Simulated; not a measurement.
# TlRb2NaF6, PBE: a self-consistent calculation at fixed positions

Program: an electronic-structure code (development build), plane waves with its own PAW datasets. The cell is a known structure type with other elements put in, at an estimated volume. It was generated, and needn't be a real material.

## Input

Lengths are in Å, energies in eV and positions fractional. Keys for the starting density, mixing and convergence are left out.

```yaml
crystal:
  lattice:
    - [0.0, 4.50492, 4.50492]
    - [4.50492, 0.0, 4.50492]
    - [4.50492, 4.50492, 0.0]
  atoms:
    - { symbol: Tl, position: [0.0, 0.0, 0.0] }
    - { symbol: Rb, position: [0.25, 0.25, 0.25] }
    - { symbol: Rb, position: [0.75, 0.75, 0.75] }
    - { symbol: Na, position: [0.5, 0.5, 0.5] }
    - { symbol: F, position: [0.76, 0.24, 0.24] }
    - { symbol: F, position: [0.24, 0.76, 0.24] }
    - { symbol: F, position: [0.24, 0.76, 0.76] }
    - { symbol: F, position: [0.76, 0.24, 0.76] }
    - { symbol: F, position: [0.24, 0.24, 0.76] }
    - { symbol: F, position: [0.76, 0.76, 0.24] }
kpoints:
  mp_grid: { grid: [4, 4, 4], shift: [0.0, 0.0, 0.0] }
magnetization:
  spin_polarized: false
scf:
  occupations: { method: cold, width: 0.0593 }
  lower_state_search: "off"
hamiltonian:
  pseudopotentials: { kind: paw }
  xc: pbe
basis:
  ecutwfc: 420
```

## Result

- Free energy: -24323.1720 eV per cell, -2432.3172 eV per atom (its zero depends on the PAW datasets)
- Energy extrapolated to zero smearing: -24323.1720 eV per cell
- Valence electrons: 82
- k-points at the start of the run: 8
- Spin: not polarised

Electrons near each atom are the smooth valence density's integral over a sphere (radii in Å: Tl 1.40, Rb 1.40, Na 1.40, F 0.96). The spheres may overlap, only waves up to 11 Å⁻¹ are summed, and the values aren't ionic charges.

| Atom | Electrons |
|---|---|
| Tl 1 | 11.33 |
| Rb 2 | 7.44 |
| Rb 3 | 7.44 |
| Na 4 | 8.33 |
| F 5 | 6.68 |
| F 6 | 6.68 |
| F 7 | 6.68 |
| F 8 | 6.68 |
| F 9 | 6.68 |
| F 10 | 6.68 |

Long-wave Fourier components of the smooth valence density, as the integral over the cell of the density times exp(-iG·r), in electrons:

| h k l | d, Å | Re | Im |
|---|---|---|---|
| 0 0 1 | 5.202 | 4.64 | 0.00 |
| 0 1 0 | 5.202 | 4.64 | 0.00 |
| 1 0 0 | 5.202 | 4.64 | 0.00 |
| 1 1 1 | 5.202 | 4.64 | 0.00 |
| 0 1 1 | 4.505 | 17.6 | 0.00 |
| 1 0 1 | 4.505 | 17.6 | 0.00 |
| 1 1 0 | 4.505 | 17.6 | 0.00 |
| 0 1 -1 | 3.186 | 11.8 | 0.00 |
| 1 0 -1 | 3.186 | 11.8 | 0.00 |
| 1 1 2 | 3.186 | 11.8 | 0.00 |
| 1 -1 0 | 3.186 | 11.8 | 0.00 |
| 1 2 1 | 3.186 | 11.8 | 0.00 |
| 2 1 1 | 3.186 | 11.8 | 0.00 |
| 0 1 2 | 2.717 | -0.84 | 0.00 |

This state isn't known to be the ground state.
